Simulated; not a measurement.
# Ni2Cl4, r2SCAN +U: a self-consistent calculation at fixed positions

Program: an electronic-structure code (development build), plane waves with its own PAW datasets. The cell is a known structure type with other elements put in, at an estimated volume. It was generated, and needn't be a real material.

## Input

Lengths are in Å, energies in eV and positions fractional. Keys for the starting density, mixing and convergence are left out.

```yaml
crystal:
  lattice:
    - [5.60862053, 0.0, 0.0]
    - [0.0, 5.60862053, 0.0]
    - [0.0, 0.0, 3.68683611]
  atoms:
    - { symbol: Ni, position: [0.0, 0.0, 0.0], spin: 2.0 }
    - { symbol: Ni, position: [0.5, 0.5, 0.5], spin: -2.0 }
    - { symbol: Cl, position: [0.304, 0.304, 0.0] }
    - { symbol: Cl, position: [0.696, 0.696, 0.0] }
    - { symbol: Cl, position: [0.804, 0.196, 0.5] }
    - { symbol: Cl, position: [0.196, 0.804, 0.5] }
kpoints:
  mp_grid: { grid: [3, 3, 5], shift: [0.5, 0.5, 0.5] }
magnetization:
  spin_polarized: true
scf:
  occupations: { method: fermi_dirac, width: 0.0203 }
hamiltonian:
  pseudopotentials: { kind: paw }
  xc: r2scan
  hubbard:
    projectors: all-electron-ortho-atomic
    sites: [{ species: Ni, l: d, u_eff: 5.32 }]
basis:
  ecutwfc: 500
```

## Result

- Free energy: -16028.9959 eV per cell, -2671.4993 eV per atom (its zero depends on the PAW datasets)
- Energy extrapolated to zero smearing: -16028.9959 eV per cell
- Valence electrons: 64
- k-points at the start of the run: 12
- Spin: collinear
- Total spin moment of the cell: about 0.0 μB

Electrons near each atom are the smooth valence density's integral over a sphere (radii in Å: Ni 1.38, Cl 1.28). The spheres may overlap, only waves up to 11 Å⁻¹ are summed, and the values aren't ionic charges. The spin moments are the program's own, from other spheres that don't overlap.

| Atom | Electrons | Spin moment, μB |
|---|---|---|
| Ni 1 | 17.14 | 1.75 |
| Ni 2 | 17.14 | -1.75 |
| Cl 3 | 6.32 | -0.03 |
| Cl 4 | 6.32 | -0.03 |
| Cl 5 | 6.32 | 0.03 |
| Cl 6 | 6.32 | 0.03 |

Long-wave Fourier components of the smooth valence density, as its integral over the cell times exp(-iG·r), in electrons:

| h k l | d, Å | Re | Im |
|---|---|---|---|
| 1 1 0 | 3.966 | 31.7 | 0.00 |
| 1 -1 0 | 3.966 | 31.7 | 0.00 |
| 0 1 1 | 3.081 | 22.2 | 0.00 |
| 0 1 -1 | 3.081 | 22.2 | 0.00 |
| 1 0 1 | 3.081 | 22.2 | 0.00 |
| 1 0 -1 | 3.081 | 22.2 | 0.00 |
| 0 2 0 | 2.804 | 16.2 | 0.00 |
| 2 0 0 | 2.804 | 16.2 | 0.00 |
| 1 1 1 | 2.700 | -10.6 | 0.00 |
| 1 1 -1 | 2.700 | -10.6 | 0.00 |
| 1 -1 1 | 2.700 | 10.6 | 0.00 |
| 1 -1 -1 | 2.700 | 10.6 | 0.00 |
| 1 2 0 | 2.508 | 6.16 | 0.00 |
| 1 -2 0 | 2.508 | -6.16 | 0.00 |

This state isn't known to be the ground state.
